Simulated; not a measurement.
# EuZrAl4Ga2, PBE: a self-consistent calculation at fixed positions

Program: an electronic-structure code (development build), plane waves with its own PAW datasets. The cell is a known structure type with other elements put in, then strained and with its atoms displaced. It was generated, and needn't be a real material.

## Input

Lengths are in Å, energies in eV and positions fractional. Keys for the starting density, mixing and convergence are left out.

```yaml
crystal:
  lattice:
    - [4.50108, -0.017522, 0.029801]
    - [-0.017522, 4.419838, -0.051476]
    - [0.058756, -0.101491, 8.467388]
  atoms:
    - { symbol: Eu, position: [0.040791, 0.041192, 0.550859] }
    - { symbol: Zr, position: [0.946964, 0.038674, 0.987925] }
    - { symbol: Al, position: [0.967148, 0.473672, 0.154462] }
    - { symbol: Al, position: [0.502269, 0.066077, 0.209891] }
    - { symbol: Al, position: [0.98701, 0.467431, 0.814752] }
    - { symbol: Al, position: [0.513511, 0.017594, 0.833065] }
    - { symbol: Ga, position: [0.480954, 0.558895, 0.366769] }
    - { symbol: Ga, position: [0.543151, 0.530992, 0.654948] }
kpoints:
  mp_grid: { grid: [4, 4, 2], shift: [0.0, 0.0, 0.0] }
magnetization:
  spin_polarized: false
scf:
  occupations: { method: fermi_dirac }
  lower_state_search: "off"
hamiltonian:
  pseudopotentials: { kind: paw }
  xc: pbe
basis:
  ecutwfc: 420
```

## Result

- Free energy: -22658.5535 eV per cell, -2832.3192 eV per atom (its zero depends on the PAW datasets)
- Energy extrapolated to zero smearing: -22658.0908 eV per cell
- Valence electrons: 67
- k-points at the start of the run: 20
- Spin: not polarised

Electrons near each atom are the smooth valence density's integral over a sphere (radii in Å: Eu 1.40, Zr 1.40, Al 1.40, Ga 1.40). The spheres may overlap, only waves up to 11 Å⁻¹ are summed, and the values aren't ionic charges.

| Atom | Electrons |
|---|---|
| Eu 1 | 14.75 |
| Zr 2 | 10.56 |
| Al 3 | 2.16 |
| Al 4 | 2.05 |
| Al 5 | 2.35 |
| Al 6 | 2.30 |
| Ga 7 | 12.09 |
| Ga 8 | 12.20 |

Long-wave Fourier components of the smooth valence density, as its integral over the cell times exp(-iG·r), in electrons:

| h k l | d, Å | Re | Im |
|---|---|---|---|
| 0 0 1 | 8.465 | -14.8 | 6.77 |
| 1 0 0 | 4.501 | -0.83 | 1.82 |
| 0 1 0 | 4.419 | -0.29 | -0.66 |
| 0 0 2 | 4.232 | 9.82 | -5.23 |
| 1 0 1 | 3.996 | 6.86 | 8.91 |
| 0 1 -1 | 3.956 | 6.71 | -5.97 |
| 1 0 -1 | 3.952 | 11.7 | 1.12 |
| 0 1 1 | 3.880 | 10.6 | -0.31 |
| 1 -1 0 | 3.165 | 30.5 | 7.11 |
| 1 1 0 | 3.141 | 30.1 | -11.0 |
| 1 0 2 | 3.104 | 19.4 | -6.95 |
| 0 1 -2 | 3.093 | 20.5 | 0.39 |
| 1 0 -2 | 3.063 | 15.9 | 5.03 |
| 0 1 2 | 3.021 | 14.1 | -8.57 |

This state isn't known to be the ground state.
